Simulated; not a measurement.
# O5OsZnBa2, PBE: a self-consistent calculation at fixed positions

Program: an electronic-structure code (development build), plane waves with its own PAW datasets. The cell is a known structure type with other elements put in, then strained and with its atoms displaced. It was generated, and needn't be a real material.

## Input

Lengths are in Å, energies in eV and positions fractional. Keys for the starting density, mixing and convergence are left out.

```yaml
crystal:
  lattice:
    - [3.735414, 0.052613, -0.035097]
    - [0.052613, 3.625913, 0.076711]
    - [-0.086968, 0.190083, 8.82218]
  atoms:
    - { symbol: O, position: [0.512602, 0.546757, 0.019087] }
    - { symbol: Os, position: [0.010067, 0.001179, 0.501801] }
    - { symbol: O, position: [0.483723, 0.96937, 0.512838] }
    - { symbol: O, position: [0.949748, 0.507109, 0.512904] }
    - { symbol: Zn, position: [0.999638, 0.012505, 0.991132] }
    - { symbol: O, position: [0.005684, 0.02376, 0.322774] }
    - { symbol: O, position: [0.033923, 0.019829, 0.701281] }
    - { symbol: Ba, position: [0.452024, 0.505013, 0.303615] }
    - { symbol: Ba, position: [0.512976, 0.516098, 0.714954] }
kpoints:
  mp_grid: { grid: [5, 5, 2], shift: [0.0, 0.5, 0.5] }
magnetization:
  spin_polarized: false
scf:
  occupations: { method: fermi_dirac }
  lower_state_search: "off"
hamiltonian:
  pseudopotentials: { kind: paw }
  xc: pbe
basis:
  ecutwfc: 420
```

## Result

- Free energy: -29433.9246 eV per cell, -3270.4361 eV per atom (its zero depends on the PAW datasets)
- Energy extrapolated to zero smearing: -29433.8382 eV per cell
- Valence electrons: 78
- k-points at the start of the run: 25
- Spin: not polarised

Electrons near each atom are the smooth valence density's integral over a sphere (radii in Å: O 0.95, Os 1.40, Zn 1.40, Ba 1.40). The spheres may overlap, only waves up to 11 Å⁻¹ are summed, and the values aren't ionic charges.

| Atom | Electrons |
|---|---|
| O 1 | 5.46 |
| Os 2 | 18.17 |
| O 3 | 6.05 |
| O 4 | 6.07 |
| Zn 5 | 10.79 |
| O 6 | 6.20 |
| O 7 | 5.92 |
| Ba 8 | 7.65 |
| Ba 9 | 7.65 |

Long-wave Fourier components of the smooth valence density, as its integral over the cell times exp(-iG·r), in electrons:

| h k l | d, Å | Re | Im |
|---|---|---|---|
| 0 0 1 | 8.815 | -18.2 | 1.69 |
| 0 0 2 | 4.407 | 20.0 | 0.11 |
| 1 0 0 | 3.734 | 15.1 | -1.53 |
| 0 1 0 | 3.622 | 15.2 | 1.08 |
| 1 0 -1 | 3.463 | -6.17 | -0.27 |
| 1 0 1 | 3.413 | -7.66 | 1.84 |
| 0 1 1 | 3.402 | -7.07 | 1.33 |
| 0 1 -1 | 3.301 | -6.42 | -1.33 |
| 0 0 3 | 2.938 | 7.82 | -0.54 |
| 1 0 -2 | 2.878 | 10.8 | -0.15 |
| 0 1 2 | 2.860 | 12.4 | 4.03 |
| 1 0 2 | 2.821 | 11.5 | 4.26 |
| 0 1 -2 | 2.741 | 10.1 | -0.01 |
| 1 1 0 | 2.639 | 24.6 | -6.86 |

This state isn't known to be the ground state.
